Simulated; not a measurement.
# TbPd2Si2, a composed functional: a self-consistent calculation at fixed positions

Program: an electronic-structure code (development build), plane waves with its own PAW datasets. The cell matches entry 1539556 of the Crystallography Open Database, at 1.000 times its volume per atom.

## Input

Lengths are in Å, energies in eV and positions fractional. Keys for the starting density, mixing and convergence are left out.

```yaml
crystal:
  lattice:
    - [-2.03180649, 2.03180649, 4.9507468]
    - [2.03180649, -2.03180649, 4.9507468]
    - [2.03180649, 2.03180649, -4.9507468]
  atoms:
    - { symbol: Tb, position: [0.0, 0.0, 0.0] }
    - { symbol: Pd, position: [0.75, 0.25, 0.5] }
    - { symbol: Pd, position: [0.25, 0.75, 0.5] }
    - { symbol: Si, position: [0.383, 0.383, 0.0] }
    - { symbol: Si, position: [0.617, 0.617, 0.0] }
kpoints:
  mp_grid: { grid: [5, 5, 6], shift: [0.0, 0.0, 0.0] }
magnetization:
  spin_polarized: false
scf:
  occupations: { method: fermi_dirac }
  lower_state_search: "off"
hamiltonian:
  pseudopotentials: { kind: paw }
  xc: { exchange: b88, correlation: vwn5 }
basis:
  ecutwfc: 420
```

## Result

- Free energy: -25439.5792 eV per cell, -5087.9158 eV per atom (its zero depends on the PAW datasets)
- Energy extrapolated to zero smearing: -25439.2709 eV per cell
- Valence electrons: 63
- k-points at the start of the run: 48
- Spin: not polarised

Electrons near each atom are the smooth valence density's integral over a sphere (radii in Å: Tb 1.40, Pd 1.40, Si 1.40). The spheres may overlap, only waves up to 11 Å⁻¹ are summed, and the values aren't ionic charges.

| Atom | Electrons |
|---|---|
| Tb 1 | 16.94 |
| Pd 2 | 17.70 |
| Pd 3 | 17.70 |
| Si 4 | 3.88 |
| Si 5 | 3.88 |

Long-wave Fourier components of the smooth valence density, as its integral over the cell times exp(-iG·r), in electrons:

| h k l | d, Å | Re | Im |
|---|---|---|---|
| 1 1 -1 | 4.951 | -14.4 | 0.00 |
| 0 1 0 | 3.759 | 10.8 | 0.00 |
| 0 1 -1 | 3.759 | 10.8 | 0.00 |
| 1 0 0 | 3.759 | 10.8 | 0.00 |
| 1 0 -1 | 3.759 | 10.8 | 0.00 |
| 0 0 1 | 2.873 | -9.36 | 0.00 |
| 1 -1 0 | 2.873 | -9.36 | 0.00 |
| 1 2 -2 | 2.562 | 10.9 | 0.00 |
| 1 2 -1 | 2.562 | 10.9 | 0.00 |
| 2 1 -2 | 2.562 | 10.9 | 0.00 |
| 2 1 -1 | 2.562 | 10.9 | 0.00 |
| 0 2 -1 | 2.485 | 29.7 | 0.00 |
| 1 1 0 | 2.485 | 29.7 | 0.00 |
| 1 1 -2 | 2.485 | 29.7 | 0.00 |

A later search on this cell and these settings reached a state 16 meV per atom lower, so the state above isn't the ground state.
